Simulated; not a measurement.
# C6Si2P2, a composed functional: a self-consistent calculation at fixed positions

Program: an electronic-structure code (development build), plane waves with its own PAW datasets. The cell is a known structure type with other elements put in, at an estimated volume. It was generated, and needn't be a real material.

## Input

Lengths are in Å, energies in eV and positions fractional. Keys for the starting density, mixing and convergence are left out.

```yaml
crystal:
  lattice:
    - [2.477308, 0.0, 0.0]
    - [1.238654, -4.051536, 0.0]
    - [0.0, 0.0, -6.145978]
  atoms:
    - { symbol: C, position: [0.073, 0.854, 0.75] }
    - { symbol: C, position: [0.927, 0.146, 0.25] }
    - { symbol: Si, position: [0.0, 0.0, 0.0] }
    - { symbol: Si, position: [0.0, 0.0, 0.5] }
    - { symbol: C, position: [0.363, 0.274, 0.559] }
    - { symbol: C, position: [0.637, 0.726, 0.059] }
    - { symbol: C, position: [0.637, 0.726, 0.441] }
    - { symbol: C, position: [0.363, 0.274, 0.941] }
    - { symbol: P, position: [0.253, 0.494, 0.25] }
    - { symbol: P, position: [0.747, 0.506, 0.75] }
kpoints:
  mp_grid: { grid: [7, 5, 3], shift: [0.5, 0.5, 0.5] }
magnetization:
  spin_polarized: false
scf:
  occupations: { method: fermi_dirac, width: 0.1001 }
  lower_state_search: "off"
hamiltonian:
  pseudopotentials: { kind: paw }
  xc: { exchange: { pbe: 0.87, rpbe: 0.13 }, correlation: pbe }
basis:
  ecutwfc: 420
```

## Result

- Free energy: -4261.8411 eV per cell, -426.1841 eV per atom (its zero depends on the PAW datasets)
- Energy extrapolated to zero smearing: -4261.7960 eV per cell
- Valence electrons: 42
- k-points at the start of the run: 36
- Spin: not polarised

Electrons near each atom are the smooth valence density's integral over a sphere (radii in Å: C 1.06, Si 1.40, P 1.39). The spheres may overlap, only waves up to 11 Å⁻¹ are summed, and the values aren't ionic charges.

| Atom | Electrons |
|---|---|
| C 1 | 4.68 |
| C 2 | 4.68 |
| Si 3 | 8.07 |
| Si 4 | 8.07 |
| C 5 | 4.52 |
| C 6 | 4.52 |
| C 7 | 4.52 |
| C 8 | 4.52 |
| P 9 | 6.73 |
| P 10 | 6.73 |

Long-wave Fourier components of the smooth valence density, as its integral over the cell times exp(-iG·r), in electrons:

| h k l | d, Å | Re | Im |
|---|---|---|---|
| 0 1 0 | 4.051 | 0.59 | 0.00 |
| 0 1 1 | 3.383 | -0.65 | 0.00 |
| 0 1 -1 | 3.383 | 0.65 | 0.00 |
| 0 0 2 | 3.073 | 1.27 | 0.00 |
| 0 1 2 | 2.448 | 0.14 | 0.00 |
| 0 1 -2 | 2.448 | 0.14 | 0.00 |
| 1 0 0 | 2.369 | -0.30 | 0.00 |
| 1 1 0 | 2.369 | -0.29 | 0.00 |
| 1 0 1 | 2.211 | 2.01 | 0.00 |
| 1 0 -1 | 2.211 | -2.01 | 0.00 |
| 1 1 1 | 2.211 | -2.01 | 0.00 |
| 1 1 -1 | 2.211 | 2.01 | 0.00 |
| 0 2 0 | 2.026 | -4.81 | 0.00 |
| 0 2 1 | 1.924 | -2.86 | 0.00 |

This state isn't known to be the ground state.
